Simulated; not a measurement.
# C2OH4, PBE: a self-consistent calculation at fixed positions

Program: an electronic-structure code (development build), plane waves with its own PAW datasets. The system is an isolated atom, molecule or cluster in a periodic box.

## Input

Lengths are in Å, energies in eV and positions fractional. Keys for the starting density, mixing and convergence are left out.

```yaml
crystal:
  lattice:
    - [14.206192, 0.0, 0.0]
    - [0.0, 14.881356, 0.0]
    - [0.0, 0.0, 14.941433]
  atoms:
    - { symbol: C, position: [0.50642312, 0.469972224, 0.536121763] }
    - { symbol: C, position: [0.456041647, 0.525593951, 0.466296366] }
    - { symbol: O, position: [0.420524688, 0.598554436, 0.487474335] }
    - { symbol: H, position: [0.579475312, 0.493382012, 0.539236759] }
    - { symbol: H, position: [0.475743394, 0.480291684, 0.600168568] }
    - { symbol: H, position: [0.504936085, 0.401445564, 0.51862434] }
    - { symbol: H, position: [0.449622286, 0.503859985, 0.399831432] }
kpoints:
  mp_grid: { grid: [1, 1, 1], shift: [0.0, 0.0, 0.0] }
magnetization:
  spin_polarized: false
scf:
  occupations: { method: gaussian, width: 0.0176 }
  lower_state_search: "off"
hamiltonian:
  pseudopotentials: { kind: paw }
  xc: pbe
basis:
  ecutwfc: 420
```

## Result

- Free energy: -1132.3432 eV per cell, -161.7633 eV per atom (its zero depends on the PAW datasets)
- Energy extrapolated to zero smearing: -1132.3432 eV per cell
- Valence electrons: 18
- k-points at the start of the run: 1
- Spin: not polarised

Electrons near each atom are the smooth valence density's integral over a sphere (radii in Å: C 1.06, O 0.95, H 0.66). The spheres may overlap, only waves up to 11 Å⁻¹ are summed, and the values aren't ionic charges.

| Atom | Electrons |
|---|---|
| C 1 | 4.73 |
| C 2 | 5.03 |
| O 3 | 5.88 |
| H 4 | 0.85 |
| H 5 | 0.90 |
| H 6 | 0.92 |
| H 7 | 0.94 |

Long-wave Fourier components of the smooth valence density, as its integral over the cell times exp(-iG·r), in electrons:

| h k l | d, Å | Re | Im |
|---|---|---|---|
| 0 0 1 | 14.941 | -17.1 | -0.03 |
| 0 1 0 | 14.881 | -16.2 | 2.80 |
| 1 0 0 | 14.206 | -16.5 | -3.79 |
| 0 1 1 | 10.544 | 16.0 | -2.80 |
| 0 1 -1 | 10.544 | 14.6 | -2.75 |
| 1 0 1 | 10.295 | 15.0 | 3.58 |
| 1 0 -1 | 10.295 | 16.3 | 3.69 |
| 1 1 0 | 10.276 | 16.9 | 0.87 |
| 1 -1 0 | 10.276 | 13.0 | 5.47 |
| 1 1 1 | 8.467 | -16.1 | -0.82 |
| 1 1 -1 | 8.467 | -16.0 | -0.67 |
| 1 -1 1 | 8.467 | -10.9 | -5.04 |
| 1 -1 -1 | 8.467 | -13.5 | -5.57 |
| 0 0 2 | 7.471 | 14.6 | 0.09 |

This state isn't known to be the ground state.
